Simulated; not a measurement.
# Cd6Sc2, a composed functional: a self-consistent calculation at fixed positions

Program: an electronic-structure code (development build), plane waves with its own PAW datasets. The cell is a crystal's, with a point defect. It was generated, and needn't be a real material.

## Input

Lengths are in Å, energies in eV and positions fractional. Keys for the starting density, mixing and convergence are left out.

```yaml
crystal:
  lattice:
    - [3.253771, 5.717879, 0.020625]
    - [-3.331526, 5.762772, -0.00919]
    - [0.022858, 0.005061, 4.861579]
  atoms:
    - { symbol: Cd, position: [0.313215, 0.344313, 0.257166] }
    - { symbol: Sc, position: [0.660324, 0.687508, 0.760638] }
    - { symbol: Cd, position: [0.817345, 0.834238, 0.250374] }
    - { symbol: Cd, position: [0.146825, 0.703048, 0.758135] }
    - { symbol: Cd, position: [0.33405, 0.815321, 0.253594] }
    - { symbol: Cd, position: [0.182696, 0.168767, 0.748204] }
    - { symbol: Sc, position: [0.84701, 0.340353, 0.254355] }
    - { symbol: Cd, position: [0.65399, 0.201908, 0.73528] }
kpoints:
  mp_grid: { grid: [3, 3, 4], shift: [0.5, 0.5, 0.5] }
magnetization:
  spin_polarized: false
scf:
  occupations: { method: gaussian, width: 0.0337 }
  lower_state_search: "off"
hamiltonian:
  pseudopotentials: { kind: paw }
  xc: { exchange: slater, correlation: pbe }
basis:
  ecutwfc: 420
```

## Result

- Free energy: -52514.9123 eV per cell, -6564.3640 eV per atom (its zero depends on the PAW datasets)
- Energy extrapolated to zero smearing: -52514.9102 eV per cell
- Valence electrons: 142
- k-points at the start of the run: 18
- Spin: not polarised

Electrons near each atom are the smooth valence density's integral over a sphere (radii in Å: Cd 1.40, Sc 1.40). The spheres may overlap, only waves up to 11 Å⁻¹ are summed, and the values aren't ionic charges.

| Atom | Electrons |
|---|---|
| Cd 1 | 18.67 |
| Sc 2 | 9.40 |
| Cd 3 | 18.73 |
| Cd 4 | 18.67 |
| Cd 5 | 18.73 |
| Cd 6 | 18.73 |
| Sc 7 | 9.37 |
| Cd 8 | 18.70 |

Long-wave Fourier components of the smooth valence density, as its integral over the cell times exp(-iG·r), in electrons:

| h k l | d, Å | Re | Im |
|---|---|---|---|
| 0 1 0 | 5.746 | 6.49 | 2.15 |
| 1 1 0 | 5.740 | -0.51 | 13.1 |
| 1 0 0 | 5.678 | -0.24 | -15.9 |
| 0 0 1 | 4.861 | -1.74 | -0.08 |
| 0 1 -1 | 3.724 | -15.4 | -0.31 |
| 1 1 1 | 3.714 | -0.43 | 9.55 |
| 1 0 1 | 3.709 | 1.28 | 5.59 |
| 1 1 -1 | 3.706 | -0.54 | -11.3 |
| 0 1 1 | 3.699 | 14.2 | 6.49 |
| 1 0 -1 | 3.677 | 1.20 | -6.53 |
| 1 2 0 | 3.328 | -0.40 | 2.81 |
| 1 -1 0 | 3.292 | 1.12 | -3.02 |
| 2 1 0 | 3.289 | -14.9 | 0.81 |
| 0 2 0 | 2.873 | -55.2 | 8.41 |

This state isn't known to be the ground state.
